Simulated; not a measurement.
# HfSn6Te6, a composed functional: a self-consistent calculation at fixed positions

Program: an electronic-structure code (development build), plane waves with its own PAW datasets. The cell is a known structure type with other elements put in, at an estimated volume. It was generated, and needn't be a real material.

## Input

Lengths are in Å, energies in eV and positions fractional. Keys for the starting density, mixing and convergence are left out.

```yaml
crystal:
  lattice:
    - [6.259008, 0.0, 0.0]
    - [-3.129504, 5.420463, 0.0]
    - [0.0, 0.0, 9.983148]
  atoms:
    - { symbol: Hf, position: [0.0, 0.0, 0.0] }
    - { symbol: Sn, position: [0.3333, 0.6667, 0.5] }
    - { symbol: Sn, position: [0.6666, 0.3333, 0.5] }
    - { symbol: Sn, position: [0.3333, 0.6667, 0.0] }
    - { symbol: Sn, position: [0.6666, 0.3333, 0.0] }
    - { symbol: Sn, position: [0.0, 0.0, 0.341] }
    - { symbol: Sn, position: [0.0, 0.0, 0.659] }
    - { symbol: Te, position: [0.5, 0.0, 0.248] }
    - { symbol: Te, position: [0.5, 0.5, 0.248] }
    - { symbol: Te, position: [0.0, 0.5, 0.248] }
    - { symbol: Te, position: [0.0, 0.5, 0.752] }
    - { symbol: Te, position: [0.5, 0.5, 0.752] }
    - { symbol: Te, position: [0.5, 0.0, 0.752] }
kpoints:
  mp_grid: { grid: [4, 4, 2], shift: [0.0, 0.0, 0.5] }
magnetization:
  spin_polarized: false
scf:
  occupations: { method: fermi_dirac }
  lower_state_search: "off"
hamiltonian:
  pseudopotentials: { kind: paw }
  xc: { exchange: r2scan, correlation: pbe }
basis:
  ecutwfc: 500
```

## Result

- Free energy: -93917.0902 eV per cell, -7224.3916 eV per atom (its zero depends on the PAW datasets)
- Energy extrapolated to zero smearing: -93916.8871 eV per cell
- Valence electrons: 206
- k-points at the start of the run: 7
- Spin: not polarised

Electrons near each atom are the smooth valence density's integral over a sphere (radii in Å: Hf 1.40, Sn 1.40, Te 1.40). The spheres may overlap, only waves up to 11 Å⁻¹ are summed, and the values aren't ionic charges.

| Atom | Electrons |
|---|---|
| Hf 1 | 23.50 |
| Sn 2 | 12.12 |
| Sn 3 | 12.12 |
| Sn 4 | 12.17 |
| Sn 5 | 12.17 |
| Sn 6 | 12.06 |
| Sn 7 | 12.06 |
| Te 8 | 14.17 |
| Te 9 | 14.17 |
| Te 10 | 14.17 |
| Te 11 | 14.17 |
| Te 12 | 14.17 |
| Te 13 | 14.17 |

Long-wave Fourier components of the smooth valence density, as its integral over the cell times exp(-iG·r), in electrons:

| h k l | d, Å | Re | Im |
|---|---|---|---|
| 0 0 1 | 9.983 | 11.7 | 0.00 |
| 0 1 0 | 5.420 | -4.18 | 0.00 |
| 1 0 0 | 5.420 | -4.19 | -0.01 |
| 1 -1 0 | 5.420 | -4.19 | -0.01 |
| 0 0 2 | 4.992 | -20.0 | 0.00 |
| 0 1 1 | 4.764 | 9.36 | 0.00 |
| 0 1 -1 | 4.764 | 9.36 | 0.00 |
| 1 0 1 | 4.764 | 9.36 | 0.00 |
| 1 0 -1 | 4.764 | 9.36 | 0.00 |
| 1 -1 1 | 4.764 | 9.36 | 0.00 |
| 1 -1 -1 | 4.764 | 9.36 | 0.00 |
| 0 1 2 | 3.672 | 14.4 | 0.00 |
| 0 1 -2 | 3.672 | 14.4 | 0.00 |
| 1 0 2 | 3.672 | 14.4 | -0.01 |

This state isn't known to be the ground state.
